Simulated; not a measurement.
# OsHg, r2SCAN: a self-consistent calculation at fixed positions

Program: an electronic-structure code (development build), plane waves with its own PAW datasets. The cell is a known structure type with other elements put in, at an estimated volume. It was generated, and needn't be a real material.

## Input

Lengths are in Å, energies in eV and positions fractional. Keys for the starting density, mixing and convergence are left out.

```yaml
crystal:
  lattice:
    - [0.0, 2.70562965, 2.70562965]
    - [2.70562965, 0.0, 2.70562965]
    - [2.70562965, 2.70562965, 0.0]
  atoms:
    - { symbol: Os, position: [0.25, 0.25, 0.25] }
    - { symbol: Hg, position: [0.0, 0.0, 0.0] }
kpoints:
  mp_grid: { grid: [6, 6, 6], shift: [0.0, 0.0, 0.0] }
magnetization:
  spin_polarized: false
scf:
  occupations: { method: fermi_dirac }
  lower_state_search: "off"
hamiltonian:
  pseudopotentials: { kind: paw }
  xc: r2scan
basis:
  ecutwfc: 500
```

## Result

- Free energy: -25218.4034 eV per cell, -12609.2017 eV per atom (its zero depends on the PAW datasets)
- Energy extrapolated to zero smearing: -25218.3252 eV per cell
- Valence electrons: 36
- k-points at the start of the run: 16
- Spin: not polarised

Electrons near each atom are the smooth valence density's integral over a sphere (radii in Å: Os 1.40, Hg 1.40). The spheres may overlap, only waves up to 11 Å⁻¹ are summed, and the values aren't ionic charges.

| Atom | Electrons |
|---|---|
| Os 1 | 15.36 |
| Hg 2 | 19.52 |

Long-wave Fourier components of the smooth valence density, as its integral over the cell times exp(-iG·r), in electrons:

| h k l | d, Å | Re | Im |
|---|---|---|---|
| 0 0 1 | 3.124 | 12.8 | -9.47 |
| 0 1 0 | 3.124 | 12.8 | -9.47 |
| 1 0 0 | 3.124 | 12.8 | -9.47 |
| 1 1 1 | 3.124 | 12.8 | 9.47 |
| 0 1 1 | 2.706 | 3.15 | 0.00 |
| 1 0 1 | 2.706 | 3.15 | 0.00 |
| 1 1 0 | 2.706 | 3.15 | 0.00 |
| 0 1 -1 | 1.913 | 11.9 | 0.00 |
| 1 0 -1 | 1.913 | 11.9 | 0.00 |
| 1 1 2 | 1.913 | 11.9 | 0.00 |
| 1 2 1 | 1.913 | 11.9 | 0.00 |
| 1 -1 0 | 1.913 | 11.9 | 0.00 |
| 2 1 1 | 1.913 | 11.9 | 0.00 |
| 0 1 2 | 1.632 | 5.19 | 3.28 |

This state isn't known to be the ground state.
